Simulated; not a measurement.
# Cu4S8, a composed functional: a self-consistent calculation at fixed positions

Program: an electronic-structure code (development build), plane waves with its own PAW datasets. The cell is a known structure type with other elements put in, at an estimated volume. It was generated, and needn't be a real material.

## Input

Lengths are in Å, energies in eV and positions fractional. Keys for the starting density, mixing and convergence are left out.

```yaml
crystal:
  lattice:
    - [5.569134, 0.0, 0.0]
    - [0.0, 5.569134, 0.0]
    - [0.0, 0.0, 5.569134]
  atoms:
    - { symbol: Cu, position: [0.0, 0.0, 0.0] }
    - { symbol: Cu, position: [0.5, 0.0, 0.5] }
    - { symbol: Cu, position: [0.5, 0.5, 0.0] }
    - { symbol: Cu, position: [0.0, 0.5, 0.5] }
    - { symbol: S, position: [0.625, 0.625, 0.625] }
    - { symbol: S, position: [0.875, 0.375, 0.125] }
    - { symbol: S, position: [0.125, 0.875, 0.375] }
    - { symbol: S, position: [0.375, 0.125, 0.875] }
    - { symbol: S, position: [0.375, 0.375, 0.375] }
    - { symbol: S, position: [0.125, 0.625, 0.875] }
    - { symbol: S, position: [0.875, 0.125, 0.625] }
    - { symbol: S, position: [0.625, 0.875, 0.125] }
kpoints:
  mp_grid: { grid: [3, 3, 3], shift: [0.5, 0.5, 0.5] }
magnetization:
  spin_polarized: false
scf:
  occupations: { method: fermi_dirac }
  lower_state_search: "off"
hamiltonian:
  pseudopotentials: { kind: paw }
  xc:
    exchange: { pbe: { weight: 1.0, kappa: 1.193, mu: 0.1835 } }
    correlation: pbe
basis:
  ecutwfc: 420
```

## Result

- Free energy: -33620.3972 eV per cell, -2801.6998 eV per atom (its zero depends on the PAW datasets)
- Energy extrapolated to zero smearing: -33620.2888 eV per cell
- Valence electrons: 124
- k-points at the start of the run: 4
- Spin: not polarised

Electrons near each atom are the smooth valence density's integral over a sphere (radii in Å: Cu 1.40, S 1.32). The spheres may overlap, only waves up to 11 Å⁻¹ are summed, and the values aren't ionic charges.

| Atom | Electrons |
|---|---|
| Cu 1 | 19.06 |
| Cu 2 | 19.06 |
| Cu 3 | 19.06 |
| Cu 4 | 19.06 |
| S 5 | 5.34 |
| S 6 | 5.34 |
| S 7 | 5.34 |
| S 8 | 5.34 |
| S 9 | 5.34 |
| S 10 | 5.34 |
| S 11 | 5.34 |
| S 12 | 5.34 |

Long-wave Fourier components of the smooth valence density, as its integral over the cell times exp(-iG·r), in electrons:

| h k l | d, Å | Re | Im |
|---|---|---|---|
| 1 1 1 | 3.215 | 51.8 | 0.00 |
| 1 1 -1 | 3.215 | 51.8 | 0.00 |
| 1 -1 1 | 3.215 | 51.8 | 0.00 |
| 1 -1 -1 | 3.215 | 51.8 | 0.00 |
| 0 0 2 | 2.785 | 56.0 | 0.00 |
| 0 2 0 | 2.785 | 56.0 | 0.00 |
| 2 0 0 | 2.785 | 56.0 | 0.00 |
| 0 2 1 | 2.491 | 9.75 | 0.00 |
| 0 2 -1 | 2.491 | -9.75 | 0.00 |
| 1 0 2 | 2.491 | 9.75 | 0.00 |
| 1 0 -2 | 2.491 | -9.75 | 0.00 |
| 2 1 0 | 2.491 | 9.75 | 0.00 |
| 2 -1 0 | 2.491 | -9.75 | 0.00 |
| 1 1 2 | 2.274 | -5.32 | 0.00 |

This state isn't known to be the ground state.
